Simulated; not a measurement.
# S2CuI, HSE06: a self-consistent calculation at fixed positions

Program: an electronic-structure code (development build), plane waves with its own PAW datasets. The cell is a known structure type with other elements put in, then strained and with its atoms displaced. It was generated, and needn't be a real material.

## Input

Lengths are in Å, energies in eV and positions fractional. Keys for the starting density, mixing and convergence are left out.

```yaml
crystal:
  lattice:
    - [2.062351, 3.557502, 0.001959]
    - [-2.054979, 3.553246, 0.00655]
    - [-0.007499, 0.008024, 6.729578]
  atoms:
    - { symbol: S, position: [0.370902, 0.307641, 0.79268] }
    - { symbol: S, position: [0.665233, 0.65159, 0.250816] }
    - { symbol: Cu, position: [0.344042, 0.318977, 0.409238], spin: 1.0 }
    - { symbol: I, position: [0.998633, 0.014774, 0.005101] }
kpoints:
  mp_grid: { grid: [3, 3, 2], shift: [0, 0, 0] }
magnetization:
  spin_polarized: true
scf:
  occupations: { method: fermi_dirac }
hamiltonian:
  pseudopotentials: { kind: paw }
  xc: hse06
basis:
  ecutwfc: 420
```

## Result

The hybrid ran on the mesh above. Its free energy and density were then corrected to a 5×5×3 mesh, by adding the change that a PBE run showed between the two meshes.

- Free energy: -15943.7000 eV per cell, -3985.9250 eV per atom (its zero depends on the PAW datasets)
- Valence electrons: 48
- k-points at the start of the run: 10
- Spin: collinear, with every site's spin moment under 0.01 μB

Electrons near each atom are the smooth valence density's integral over a sphere (radii in Å: S 1.32, Cu 1.40, I 1.40). The spheres may overlap, only waves up to 11 Å⁻¹ are summed, and the values aren't ionic charges.

| Atom | Electrons |
|---|---|
| S 1 | 5.11 |
| S 2 | 5.18 |
| Cu 3 | 18.15 |
| I 4 | 14.86 |

Long-wave Fourier components of the smooth valence density, as its integral over the cell times exp(-iG·r), in electrons:

| h k l | d, Å | Re | Im |
|---|---|---|---|
| 0 0 1 | 6.730 | 1.21 | -10.3 |
| 1 0 0 | 3.566 | -1.33 | -12.4 |
| 0 1 0 | 3.560 | 1.67 | -15.5 |
| 1 1 0 | 3.555 | 0.44 | 12.3 |
| 0 0 2 | 3.365 | 11.6 | 14.8 |
| 1 0 -1 | 3.152 | 19.2 | 6.22 |
| 0 1 1 | 3.151 | 12.8 | 13.5 |
| 1 0 1 | 3.150 | 14.6 | 13.7 |
| 1 1 1 | 3.147 | 18.4 | -7.06 |
| 0 1 -1 | 3.143 | 17.9 | 5.98 |
| 1 1 -1 | 3.140 | 14.6 | -14.7 |
| 0 1 2 | 2.449 | 18.9 | -11.7 |
| 1 0 -2 | 2.448 | -3.70 | 2.89 |
| 1 1 2 | 2.447 | -4.49 | -2.87 |

This state isn't known to be the ground state.
